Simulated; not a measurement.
# In2Co3S, a composed functional: a self-consistent calculation at fixed positions

Program: an electronic-structure code (development build), plane waves with its own PAW datasets. The cell is a crystal's, with a point defect. It was generated, and needn't be a real material.

## Input

Lengths are in Å, energies in eV and positions fractional. Keys for the starting density, mixing and convergence are left out.

```yaml
crystal:
  lattice:
    - [-0.008016, -3.118047, 4.475788]
    - [2.62385, -1.648517, -4.474341]
    - [2.987888, 1.663867, 4.474938]
  atoms:
    - { symbol: In, position: [0.039027, 0.987921, 0.97651] }
    - { symbol: Co, position: [0.019055, 0.522685, 0.496533] }
    - { symbol: Co, position: [0.492493, 0.017866, 0.513058] }
    - { symbol: Co, position: [0.006905, 0.991062, 0.503946] }
    - { symbol: S, position: [0.263876, 0.734434, 0.203647] }
    - { symbol: In, position: [0.501933, 0.483053, 0.473165] }
kpoints:
  mp_grid: { grid: [4, 4, 4], shift: [0.5, 0.0, 0.5] }
magnetization:
  spin_polarized: false
scf:
  occupations: { method: gaussian, width: 0.242 }
  lower_state_search: "off"
hamiltonian:
  pseudopotentials: { kind: paw }
  xc:
    exchange: { pbe: { weight: 1.0, kappa: 1.049, mu: 0.2006 } }
    correlation: lda
total_charge: 1
basis:
  ecutwfc: 420
```

## Result

- Free energy: -27657.5961 eV per cell, -4609.5993 eV per atom (its zero depends on the PAW datasets)
- Energy extrapolated to zero smearing: -27657.4791 eV per cell
- Valence electrons: 82
- k-points at the start of the run: 32
- Spin: not polarised

Electrons near each atom are the smooth valence density's integral over a sphere (radii in Å: In 1.40, Co 1.39, S 1.32). The spheres may overlap, only waves up to 11 Å⁻¹ are summed, and the values aren't ionic charges.

| Atom | Electrons |
|---|---|
| In 1 | 11.36 |
| Co 2 | 16.82 |
| Co 3 | 16.66 |
| Co 4 | 16.75 |
| S 5 | 5.79 |
| In 6 | 11.40 |

Long-wave Fourier components of the smooth valence density, as its integral over the cell times exp(-iG·r), in electrons:

| h k l | d, Å | Re | Im |
|---|---|---|---|
| 0 0 1 | 4.669 | -43.4 | -3.03 |
| 1 0 0 | 4.478 | 13.9 | -9.51 |
| 1 -1 1 | 4.475 | 14.2 | 5.56 |
| 0 1 0 | 4.454 | 14.3 | 5.08 |
| 0 1 -1 | 3.916 | 0.48 | -3.54 |
| 1 -1 0 | 3.915 | 0.23 | -7.28 |
| 1 0 1 | 3.903 | 0.60 | 1.63 |
| 1 0 -1 | 2.819 | 3.51 | -1.16 |
| 1 -1 2 | 2.813 | 3.85 | -0.39 |
| 0 1 1 | 2.802 | 3.77 | 4.76 |
| 2 -1 1 | 2.727 | 3.63 | -2.93 |
| 1 -2 1 | 2.721 | 3.96 | 0.09 |
| 1 1 0 | 2.719 | 4.26 | 3.53 |
| 0 1 -2 | 2.413 | 10.3 | 2.42 |

This state isn't known to be the ground state.
